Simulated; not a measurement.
# Cs2Cu4I6, r2SCAN with spin-orbit coupling: a self-consistent calculation at fixed positions

Program: an electronic-structure code (development build), plane waves with its own PAW datasets. The cell matches entry 7246302 of the Crystallography Open Database, at 0.985 times its volume per atom.

## Input

Lengths are in Å, energies in eV and positions fractional. Keys for the starting density, mixing and convergence are left out.

```yaml
crystal:
  lattice:
    - [5.248142, 6.554021, 0.0]
    - [5.248142, -6.554021, 0.0]
    - [0.0, 0.0, -6.067344]
  atoms:
    - { symbol: Cs, position: [0.6722, 0.3278, 0.75] }
    - { symbol: Cs, position: [0.3278, 0.6722, 0.25] }
    - { symbol: Cu, position: [0.851, 0.851, 0.0] }
    - { symbol: Cu, position: [0.149, 0.149, 0.5] }
    - { symbol: Cu, position: [0.149, 0.149, 0.0] }
    - { symbol: Cu, position: [0.851, 0.851, 0.5] }
    - { symbol: I, position: [0.1204, 0.8796, 0.75] }
    - { symbol: I, position: [0.8796, 0.1204, 0.25] }
    - { symbol: I, position: [0.598, 0.836, 0.75] }
    - { symbol: I, position: [0.402, 0.164, 0.25] }
    - { symbol: I, position: [0.836, 0.598, 0.25] }
    - { symbol: I, position: [0.164, 0.402, 0.75] }
kpoints:
  mp_grid: { grid: [3, 3, 3], shift: [0.5, 0.5, 0.5] }
magnetization:
  noncollinear: true
  spin_orbit: true
scf:
  occupations: { method: fermi_dirac }
hamiltonian:
  pseudopotentials: { kind: paw_fr }
  xc: r2scan
basis:
  ecutwfc: 500
```

## Result

- Free energy: -82969.1834 eV per cell, -6914.0986 eV per atom (its zero depends on the PAW datasets)
- Energy extrapolated to zero smearing: -82969.1834 eV per cell
- Valence electrons: 196
- k-points at the start of the run: 8
- Spin: spinor wavefunctions, with every site's spin moment under 0.01 μB

Electrons near each atom are the smooth valence density's integral over a sphere (radii in Å: Cs 1.40, Cu 1.40, I 1.40). The spheres may overlap, only waves up to 11 Å⁻¹ are summed, and the values aren't ionic charges.

| Atom | Electrons |
|---|---|
| Cs 1 | 6.68 |
| Cs 2 | 6.68 |
| Cu 3 | 18.44 |
| Cu 4 | 18.44 |
| Cu 5 | 18.44 |
| Cu 6 | 18.44 |
| I 7 | 15.17 |
| I 8 | 15.17 |
| I 9 | 15.19 |
| I 10 | 15.19 |
| I 11 | 15.19 |
| I 12 | 15.19 |

Long-wave Fourier components of the smooth valence density, as its integral over the cell times exp(-iG·r), in electrons:

| h k l | d, Å | Re | Im |
|---|---|---|---|
| 0 1 0 | 8.193 | 49.5 | 0.00 |
| 1 0 0 | 8.193 | 49.5 | 0.00 |
| 1 -1 0 | 6.554 | 69.8 | 0.00 |
| 1 1 0 | 5.248 | -32.2 | 0.00 |
| 0 1 1 | 4.876 | -16.5 | 0.00 |
| 0 1 -1 | 4.876 | 16.5 | 0.00 |
| 1 0 1 | 4.876 | 16.5 | 0.00 |
| 1 0 -1 | 4.876 | -16.5 | 0.00 |
| 1 -1 1 | 4.452 | -17.8 | 0.00 |
| 1 -1 -1 | 4.452 | 17.8 | 0.00 |
| 0 2 0 | 4.097 | -26.7 | 0.00 |
| 2 0 0 | 4.097 | -26.7 | 0.00 |
| 1 -2 0 | 4.034 | 38.1 | 0.00 |
| 2 -1 0 | 4.034 | 38.1 | 0.00 |

This state isn't known to be the ground state.
